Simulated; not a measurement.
# Cl6F, r2SCAN: a self-consistent calculation at fixed positions

Program: an electronic-structure code (development build), plane waves with its own PAW datasets. The cell is a crystal's, with a point defect. It was generated, and needn't be a real material.

## Input

Lengths are in Å, energies in eV and positions fractional. Keys for the starting density, mixing and convergence are left out.

```yaml
crystal:
  lattice:
    - [3.15923, 5.34326, -0.058261]
    - [-3.092932, 5.304983, 0.014249]
    - [-3.181252, 1.732359, 5.451375]
  atoms:
    - { symbol: Cl, position: [0.992498, 0.982307, 0.015992] }
    - { symbol: Cl, position: [0.339359, 0.884695, 0.268651] }
    - { symbol: F, position: [0.807052, 0.129064, 0.263698] }
    - { symbol: Cl, position: [0.087804, 0.497316, 0.245444] }
    - { symbol: Cl, position: [0.59117, 0.122441, 0.797] }
    - { symbol: Cl, position: [0.195537, 0.901919, 0.740024] }
    - { symbol: Cl, position: [0.907464, 0.456966, 0.771038] }
kpoints:
  mp_grid: { grid: [4, 4, 4], shift: [0.5, 0.0, 0.0] }
magnetization:
  spin_polarized: false
scf:
  occupations: { method: fermi_dirac }
  lower_state_search: "off"
hamiltonian:
  pseudopotentials: { kind: paw }
  xc: r2scan
total_charge: 1
basis:
  ecutwfc: 500
```

## Result

- Free energy: -7304.2117 eV per cell, -1043.4588 eV per atom (its zero depends on the PAW datasets)
- Energy extrapolated to zero smearing: -7304.0139 eV per cell
- Valence electrons: 48
- k-points at the start of the run: 32
- Spin: not polarised

Electrons near each atom are the smooth valence density's integral over a sphere (radii in Å: Cl 1.28, F 0.96). The spheres may overlap, only waves up to 11 Å⁻¹ are summed, and the values aren't ionic charges.

| Atom | Electrons |
|---|---|
| Cl 1 | 5.94 |
| Cl 2 | 5.87 |
| F 3 | 6.44 |
| Cl 4 | 5.87 |
| Cl 5 | 5.86 |
| Cl 6 | 5.85 |
| Cl 7 | 5.88 |

Long-wave Fourier components of the smooth valence density, as its integral over the cell times exp(-iG·r), in electrons:

| h k l | d, Å | Re | Im |
|---|---|---|---|
| 0 0 1 | 5.421 | 6.25 | -1.82 |
| 0 1 1 | 5.117 | 4.91 | -1.53 |
| 1 0 0 | 5.104 | 10.8 | -0.16 |
| 1 1 0 | 5.072 | 6.90 | -1.05 |
| 1 0 -1 | 4.562 | 5.64 | 4.01 |
| 0 1 0 | 4.443 | 10.4 | -2.82 |
| 1 1 1 | 4.437 | 4.90 | -0.84 |
| 0 1 2 | 3.265 | 0.88 | 4.03 |
| 1 1 -1 | 3.244 | -0.05 | 4.66 |
| 1 0 1 | 3.214 | 2.63 | -1.12 |
| 1 -1 -1 | 3.125 | -8.44 | -1.45 |
| 2 1 0 | 3.103 | -4.47 | 0.42 |
| 1 2 1 | 3.070 | -8.97 | -1.91 |
| 1 0 -2 | 2.820 | 0.62 | 0.98 |

This state isn't known to be the ground state.
